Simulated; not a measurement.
# Ir5Th, PBE: a self-consistent calculation at fixed positions

Program: an electronic-structure code (development build), plane waves with its own PAW datasets. The cell matches entry 1522075 of the Crystallography Open Database, at 0.980 times its volume per atom.

## Input

Lengths are in Å, energies in eV and positions fractional. Keys for the starting density, mixing and convergence are left out.

```yaml
crystal:
  lattice:
    - [5.296822, 0.0, 0.0]
    - [-2.648411, 4.587185, 0.0]
    - [0.0, 0.0, 4.239842]
  atoms:
    - { symbol: Ir, position: [0.5, 0.0, 0.5] }
    - { symbol: Ir, position: [0.5, 0.5, 0.5] }
    - { symbol: Ir, position: [0.0, 0.5, 0.5] }
    - { symbol: Ir, position: [0.3333, 0.6667, 0.0] }
    - { symbol: Ir, position: [0.6666, 0.3333, 0.0] }
    - { symbol: Th, position: [0.0, 0.0, 0.0] }
kpoints:
  mp_grid: { grid: [4, 4, 4], shift: [0.0, 0.0, 0.5] }
magnetization:
  spin_polarized: false
scf:
  occupations: { method: fermi_dirac }
  lower_state_search: "off"
hamiltonian:
  pseudopotentials: { kind: paw }
  xc: pbe
basis:
  ecutwfc: 420
```

## Result

- Free energy: -72912.5568 eV per cell, -12152.0928 eV per atom (its zero depends on the PAW datasets)
- Energy extrapolated to zero smearing: -72912.4334 eV per cell
- Valence electrons: 97
- k-points at the start of the run: 14
- Spin: not polarised

Electrons near each atom are the smooth valence density's integral over a sphere (radii in Å: Ir 1.40, Th 1.40). The spheres may overlap, only waves up to 11 Å⁻¹ are summed, and the values aren't ionic charges.

| Atom | Electrons |
|---|---|
| Ir 1 | 16.28 |
| Ir 2 | 16.28 |
| Ir 3 | 16.28 |
| Ir 4 | 16.30 |
| Ir 5 | 16.30 |
| Th 6 | 8.59 |

Long-wave Fourier components of the smooth valence density, as its integral over the cell times exp(-iG·r), in electrons:

| h k l | d, Å | Re | Im |
|---|---|---|---|
| 0 1 0 | 4.587 | -19.6 | 0.00 |
| 1 0 0 | 4.587 | -19.6 | 0.00 |
| 1 -1 0 | 4.587 | -19.6 | 0.00 |
| 0 0 1 | 4.240 | -6.12 | 0.00 |
| 0 1 1 | 3.114 | 4.08 | 0.00 |
| 0 1 -1 | 3.114 | 4.08 | 0.00 |
| 1 0 1 | 3.114 | 4.07 | 0.00 |
| 1 0 -1 | 3.114 | 4.07 | 0.00 |
| 1 -1 1 | 3.114 | 4.07 | 0.00 |
| 1 -1 -1 | 3.114 | 4.07 | 0.00 |
| 1 1 0 | 2.648 | 11.3 | 0.01 |
| 1 -2 0 | 2.648 | 11.3 | 0.01 |
| 2 -1 0 | 2.648 | 11.3 | 0.01 |
| 0 2 0 | 2.294 | 15.9 | 0.00 |

This state isn't known to be the ground state.
